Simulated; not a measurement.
# ZrGaNi2, PBE: a self-consistent calculation at fixed positions

Program: an electronic-structure code (development build), plane waves with its own PAW datasets. The cell is strained, with displaced atoms. It was generated, and needn't be a real material.

## Input

Lengths are in Å, energies in eV and positions fractional. Keys for the starting density, mixing and convergence are left out.

```yaml
crystal:
  lattice:
    - [0.005692, 3.336229, 3.190912]
    - [3.019537, 0.18984, 3.006763]
    - [3.153002, 3.285545, 0.056376]
  atoms:
    - { symbol: Zr, position: [0.483648, 0.511453, 0.480059] }
    - { symbol: Ga, position: [0.059685, 0.004637, 0.020254] }
    - { symbol: Ni, position: [0.13848, 0.290445, 0.28019] }
    - { symbol: Ni, position: [0.640182, 0.820018, 0.7871] }
kpoints:
  mp_grid: { grid: [5, 5, 5], shift: [0.0, 0.0, 0.0] }
magnetization:
  spin_polarized: false
scf:
  occupations: { method: fermi_dirac }
  lower_state_search: "off"
hamiltonian:
  pseudopotentials: { kind: paw }
  xc: pbe
basis:
  ecutwfc: 420
```

## Result

- Free energy: -19647.0278 eV per cell, -4911.7569 eV per atom (its zero depends on the PAW datasets)
- Energy extrapolated to zero smearing: -19646.9722 eV per cell
- Valence electrons: 61
- k-points at the start of the run: 63
- Spin: not polarised

Electrons near each atom are the smooth valence density's integral over a sphere (radii in Å: Zr 1.40, Ga 1.40, Ni 1.38). The spheres may overlap, only waves up to 11 Å⁻¹ are summed, and the values aren't ionic charges.

| Atom | Electrons |
|---|---|
| Zr 1 | 10.22 |
| Ga 2 | 12.45 |
| Ni 3 | 17.83 |
| Ni 4 | 17.95 |

Long-wave Fourier components of the smooth valence density, as the integral over the cell of the density times exp(-iG·r), in electrons:

| h k l | d, Å | Re | Im |
|---|---|---|---|
| 1 1 1 | 3.692 | -2.09 | -6.73 |
| 1 0 0 | 3.691 | 2.20 | -4.34 |
| 0 0 1 | 3.612 | 3.43 | -2.31 |
| 0 1 0 | 3.409 | 5.50 | -0.73 |
| 1 0 1 | 3.206 | -10.4 | -16.3 |
| 0 1 1 | 3.079 | -8.05 | 13.5 |
| 1 1 0 | 3.062 | -11.3 | -12.8 |
| 2 1 1 | 2.306 | 24.1 | 12.2 |
| 1 1 2 | 2.274 | 32.7 | -5.24 |
| 1 0 -1 | 2.220 | 25.0 | 16.0 |
| 1 -1 0 | 2.171 | 21.6 | 17.3 |
| 0 1 -1 | 2.133 | 32.4 | -2.97 |
| 1 2 1 | 2.125 | 30.6 | -8.04 |
| 2 1 2 | 1.979 | 3.02 | -5.29 |

This state isn't known to be the ground state. Spin polarisation was switched off, and a magnetic state may lie much lower.
